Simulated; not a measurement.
# Sb2Rb6, PBE: a self-consistent calculation at fixed positions

Program: an electronic-structure code (development build), plane waves with its own PAW datasets. The cell is a known structure type with other elements put in, at an estimated volume. It was generated, and needn't be a real material.

## Input

Lengths are in Å, energies in eV and positions fractional. Keys for the starting density, mixing and convergence are left out.

```yaml
crystal:
  lattice:
    - [6.101578, 0.0, 0.0]
    - [-3.050789, 5.284126, 0.0]
    - [0.0, 0.0, 10.8179]
  atoms:
    - { symbol: Sb, position: [0.3333, 0.6667, 0.25] }
    - { symbol: Sb, position: [0.6666, 0.3333, 0.75] }
    - { symbol: Rb, position: [0.0, 0.0, 0.25] }
    - { symbol: Rb, position: [0.0, 0.0, 0.75] }
    - { symbol: Rb, position: [0.3333, 0.6667, 0.5833] }
    - { symbol: Rb, position: [0.6666, 0.3333, 0.0833] }
    - { symbol: Rb, position: [0.3333, 0.6667, 0.9167] }
    - { symbol: Rb, position: [0.6667, 0.3334, 0.4167] }
kpoints:
  mp_grid: { grid: [4, 4, 2], shift: [0.0, 0.0, 0.0] }
magnetization:
  spin_polarized: false
scf:
  occupations: { method: fermi_dirac, width: 0.0116 }
  lower_state_search: "off"
hamiltonian:
  pseudopotentials: { kind: paw }
  xc: pbe
basis:
  ecutwfc: 420
```

## Result

- Free energy: -32575.6581 eV per cell, -4071.9573 eV per atom (its zero depends on the PAW datasets)
- Energy extrapolated to zero smearing: -32575.6581 eV per cell
- Valence electrons: 84
- k-points at the start of the run: 20
- Spin: not polarised

Electrons near each atom are the smooth valence density's integral over a sphere (radii in Å: Sb 1.40, Rb 1.40). The spheres may overlap, only waves up to 11 Å⁻¹ are summed, and the values aren't ionic charges.

| Atom | Electrons |
|---|---|
| Sb 1 | 13.12 |
| Sb 2 | 13.12 |
| Rb 3 | 7.48 |
| Rb 4 | 7.48 |
| Rb 5 | 7.47 |
| Rb 6 | 7.47 |
| Rb 7 | 7.47 |
| Rb 8 | 7.47 |

Long-wave Fourier components of the smooth valence density, as its integral over the cell times exp(-iG·r), in electrons:

| h k l | d, Å | Re | Im |
|---|---|---|---|
| 0 0 2 | 5.409 | -25.9 | 0.00 |
| 0 1 0 | 5.284 | -12.8 | 0.00 |
| 1 0 0 | 5.284 | -12.8 | -0.01 |
| 1 -1 0 | 5.284 | -12.8 | -0.01 |
| 0 1 1 | 4.748 | 10.2 | 0.00 |
| 0 1 -1 | 4.748 | -10.2 | 0.00 |
| 1 0 1 | 4.748 | -10.2 | -0.01 |
| 1 0 -1 | 4.748 | 10.1 | 0.00 |
| 1 -1 1 | 4.748 | 10.2 | 0.00 |
| 1 -1 -1 | 4.748 | -10.1 | 0.00 |
| 0 1 2 | 3.780 | -5.48 | 0.00 |
| 0 1 -2 | 3.780 | -5.47 | 0.00 |
| 1 0 2 | 3.780 | -5.47 | 0.00 |
| 1 0 -2 | 3.780 | -5.47 | 0.00 |

This state isn't known to be the ground state.
